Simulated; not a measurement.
# Cl4S4Pd6, PBEsol: a self-consistent calculation at fixed positions

Program: an electronic-structure code (development build), plane waves with its own PAW datasets. The cell is a known structure type with other elements put in, at an estimated volume. It was generated, and needn't be a real material.

## Input

Lengths are in Å, energies in eV and positions fractional. Keys for the starting density, mixing and convergence are left out.

```yaml
crystal:
  lattice:
    - [-4.14198716, 4.14198716, 4.14198716]
    - [4.14198716, -4.14198716, 4.14198716]
    - [4.14198716, 4.14198716, -4.14198716]
  atoms:
    - { symbol: Cl, position: [0.044, 0.044, 0.044] }
    - { symbol: Cl, position: [0.5, 0.0, 0.456] }
    - { symbol: Cl, position: [0.456, 0.5, 0.0] }
    - { symbol: Cl, position: [0.0, 0.456, 0.5] }
    - { symbol: S, position: [0.536, 0.536, 0.536] }
    - { symbol: S, position: [0.5, 0.0, 0.964] }
    - { symbol: S, position: [0.964, 0.5, 0.0] }
    - { symbol: S, position: [0.0, 0.964, 0.5] }
    - { symbol: Pd, position: [0.25, 0.548, 0.298] }
    - { symbol: Pd, position: [0.75, 0.952, 0.202] }
    - { symbol: Pd, position: [0.298, 0.25, 0.548] }
    - { symbol: Pd, position: [0.202, 0.75, 0.952] }
    - { symbol: Pd, position: [0.548, 0.298, 0.25] }
    - { symbol: Pd, position: [0.952, 0.202, 0.75] }
kpoints:
  mp_grid: { grid: [3, 3, 3], shift: [0.5, 0.5, 0.5] }
magnetization:
  spin_polarized: false
scf:
  occupations: { method: cold, width: 0.0986 }
  lower_state_search: "off"
hamiltonian:
  pseudopotentials: { kind: paw }
  xc: pbesol
basis:
  ecutwfc: 420
```

## Result

- Free energy: -49223.8513 eV per cell, -3515.9894 eV per atom (its zero depends on the PAW datasets)
- Energy extrapolated to zero smearing: -49223.8584 eV per cell
- Valence electrons: 160
- k-points at the start of the run: 4
- Spin: not polarised

Electrons near each atom are the smooth valence density's integral over a sphere (radii in Å: Cl 1.28, S 1.32, Pd 1.40). The spheres may overlap, only waves up to 11 Å⁻¹ are summed, and the values aren't ionic charges.

| Atom | Electrons |
|---|---|
| Cl 1 | 6.09 |
| Cl 2 | 6.09 |
| Cl 3 | 6.09 |
| Cl 4 | 6.09 |
| S 5 | 5.57 |
| S 6 | 5.57 |
| S 7 | 5.57 |
| S 8 | 5.57 |
| Pd 9 | 17.31 |
| Pd 10 | 17.31 |
| Pd 11 | 17.31 |
| Pd 12 | 17.31 |
| Pd 13 | 17.31 |
| Pd 14 | 17.31 |

Long-wave Fourier components of the smooth valence density, as its integral over the cell times exp(-iG·r), in electrons:

| h k l | d, Å | Re | Im |
|---|---|---|---|
| 0 0 1 | 5.858 | 0.00 | -21.8 |
| 0 1 0 | 5.858 | 0.00 | -21.8 |
| 0 1 -1 | 5.858 | 0.00 | 21.8 |
| 1 0 0 | 5.858 | 0.00 | -21.8 |
| 1 0 -1 | 5.858 | 0.00 | -21.8 |
| 1 -1 0 | 5.858 | 0.00 | 21.8 |
| 1 1 -1 | 4.142 | -19.6 | 0.00 |
| 1 -1 1 | 4.142 | -19.6 | 0.00 |
| 1 -1 -1 | 4.142 | -19.6 | 0.00 |
| 0 1 1 | 3.382 | 13.3 | 28.2 |
| 0 1 -2 | 3.382 | 13.3 | 28.2 |
| 0 2 -1 | 3.382 | -13.3 | 28.2 |
| 1 0 1 | 3.382 | 13.3 | 28.2 |
| 1 0 -2 | 3.382 | -13.3 | -28.2 |

This state isn't known to be the ground state.
